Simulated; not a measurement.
# Mg4Li4N4, PBE: a self-consistent calculation at fixed positions

Program: an electronic-structure code (development build), plane waves with its own PAW datasets. The cell is strained, with displaced atoms. It was generated, and needn't be a real material.

## Input

Lengths are in Å, energies in eV and positions fractional. Keys for the starting density, mixing and convergence are left out.

```yaml
crystal:
  lattice:
    - [7.048291, 0.239639, -0.012844]
    - [0.117396, 3.721424, 0.004205]
    - [-0.008996, 0.006012, 4.774811]
  atoms:
    - { symbol: Mg, position: [0.150549, 0.244464, 0.034453] }
    - { symbol: Mg, position: [0.360114, 0.772232, 0.51174] }
    - { symbol: Mg, position: [0.645643, 0.269488, 0.480178] }
    - { symbol: Mg, position: [0.845092, 0.758739, 0.976245] }
    - { symbol: Li, position: [0.085824, 0.255937, 0.49326] }
    - { symbol: Li, position: [0.403244, 0.711084, 0.027459] }
    - { symbol: Li, position: [0.582298, 0.227238, 0.949974] }
    - { symbol: Li, position: [0.91936, 0.746344, 0.491248] }
    - { symbol: "N", position: [0.391764, 0.247602, 0.293838] }
    - { symbol: "N", position: [0.117644, 0.726826, 0.782978] }
    - { symbol: "N", position: [0.869839, 0.254122, 0.241857] }
    - { symbol: "N", position: [0.615986, 0.753929, 0.720226] }
kpoints:
  mp_grid: { grid: [3, 5, 4], shift: [0.0, 0.0, 0.0] }
magnetization:
  spin_polarized: false
scf:
  occupations: { method: fermi_dirac }
  lower_state_search: "off"
hamiltonian:
  pseudopotentials: { kind: paw }
  xc: pbe
basis:
  ecutwfc: 420
```

## Result

- Free energy: -10056.2461 eV per cell, -838.0205 eV per atom (its zero depends on the PAW datasets)
- Energy extrapolated to zero smearing: -10056.2461 eV per cell
- Valence electrons: 72
- k-points at the start of the run: 31
- Spin: not polarised

Electrons near each atom are the smooth valence density's integral over a sphere (radii in Å: Mg 1.40, Li 1.40, N 1.02). The spheres may overlap, only waves up to 11 Å⁻¹ are summed, and the values aren't ionic charges.

| Atom | Electrons |
|---|---|
| Mg 1 | 9.46 |
| Mg 2 | 9.64 |
| Mg 3 | 9.84 |
| Mg 4 | 9.52 |
| Li 5 | 3.44 |
| Li 6 | 3.33 |
| Li 7 | 3.36 |
| Li 8 | 3.44 |
| N 9 | 4.89 |
| N 10 | 4.82 |
| N 11 | 4.86 |
| N 12 | 4.89 |

Long-wave Fourier components of the smooth valence density, as the integral over the cell of the density times exp(-iG·r), in electrons:

| h k l | d, Å | Re | Im |
|---|---|---|---|
| 1 0 0 | 7.037 | -1.29 | 0.55 |
| 0 0 1 | 4.775 | -1.28 | -0.88 |
| 1 0 -1 | 3.958 | 14.9 | 0.02 |
| 1 0 1 | 3.944 | 12.7 | -0.67 |
| 0 1 0 | 3.715 | -0.07 | -0.11 |
| 2 0 0 | 3.519 | -3.30 | 0.03 |
| 1 1 0 | 3.378 | -0.47 | -0.53 |
| 1 -1 0 | 3.200 | -0.10 | -0.69 |
| 0 1 1 | 2.936 | -16.6 | 0.92 |
| 0 1 -1 | 2.929 | 17.1 | 0.98 |
| 2 0 -1 | 2.838 | -12.5 | -1.29 |
| 2 0 1 | 2.827 | 8.17 | -0.22 |
| 1 1 1 | 2.758 | -17.4 | 1.48 |
| 1 1 -1 | 2.757 | -14.2 | 2.91 |

This state isn't known to be the ground state.
